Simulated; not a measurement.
# Cd2Ce2, PBE: a self-consistent calculation at fixed positions

Program: an electronic-structure code (development build), plane waves with its own PAW datasets. The cell is strained, with displaced atoms. It was generated, and needn't be a real material.

## Input

Lengths are in Å, energies in eV and positions fractional. Keys for the starting density, mixing and convergence are left out.

```yaml
crystal:
  lattice:
    - [7.860496, -0.050424, 0.01209]
    - [-0.025212, 3.899743, 0.010069]
    - [0.006045, 0.010069, 3.908675]
  atoms:
    - { symbol: Cd, position: [0.999769, 0.002695, 0.025185] }
    - { symbol: Cd, position: [0.518231, 0.983488, 0.027617] }
    - { symbol: Ce, position: [0.251172, 0.481102, 0.536581] }
    - { symbol: Ce, position: [0.739433, 0.507054, 0.480484] }
kpoints:
  mp_grid: { grid: [3, 5, 5], shift: [0.0, 0.5, 0.5] }
magnetization:
  spin_polarized: false
scf:
  occupations: { method: fermi_dirac }
  lower_state_search: "off"
hamiltonian:
  pseudopotentials: { kind: paw }
  xc: pbe
basis:
  ecutwfc: 420
```

## Result

- Free energy: -29660.6255 eV per cell, -7415.1564 eV per atom (its zero depends on the PAW datasets)
- Energy extrapolated to zero smearing: -29660.3168 eV per cell
- Valence electrons: 64
- k-points at the start of the run: 38
- Spin: not polarised

Electrons near each atom are the smooth valence density's integral over a sphere (radii in Å: Cd 1.40, Ce 1.40). The spheres may overlap, only waves up to 11 Å⁻¹ are summed, and the values aren't ionic charges.

| Atom | Electrons |
|---|---|
| Cd 1 | 18.76 |
| Cd 2 | 18.81 |
| Ce 3 | 9.26 |
| Ce 4 | 9.29 |

Long-wave Fourier components of the smooth valence density, as its integral over the cell times exp(-iG·r), in electrons:

| h k l | d, Å | Re | Im |
|---|---|---|---|
| 1 0 0 | 7.860 | -0.64 | 2.16 |
| 2 0 0 | 3.930 | 17.9 | -4.32 |
| 0 0 1 | 3.909 | 18.0 | -4.50 |
| 0 1 0 | 3.900 | 18.2 | 0.87 |
| 1 -1 0 | 3.511 | 1.71 | 3.47 |
| 1 0 1 | 3.504 | 2.86 | 1.84 |
| 1 0 -1 | 3.495 | -1.75 | 1.34 |
| 1 1 0 | 3.475 | -0.50 | -0.12 |
| 2 -1 0 | 2.786 | 32.6 | -3.74 |
| 2 0 1 | 2.776 | 31.9 | -6.90 |
| 0 1 1 | 2.768 | 32.9 | -3.22 |
| 2 0 -1 | 2.767 | 32.9 | 2.20 |
| 0 1 -1 | 2.753 | 32.1 | 5.92 |
| 2 1 0 | 2.750 | 32.8 | -1.01 |

This state isn't known to be the ground state.
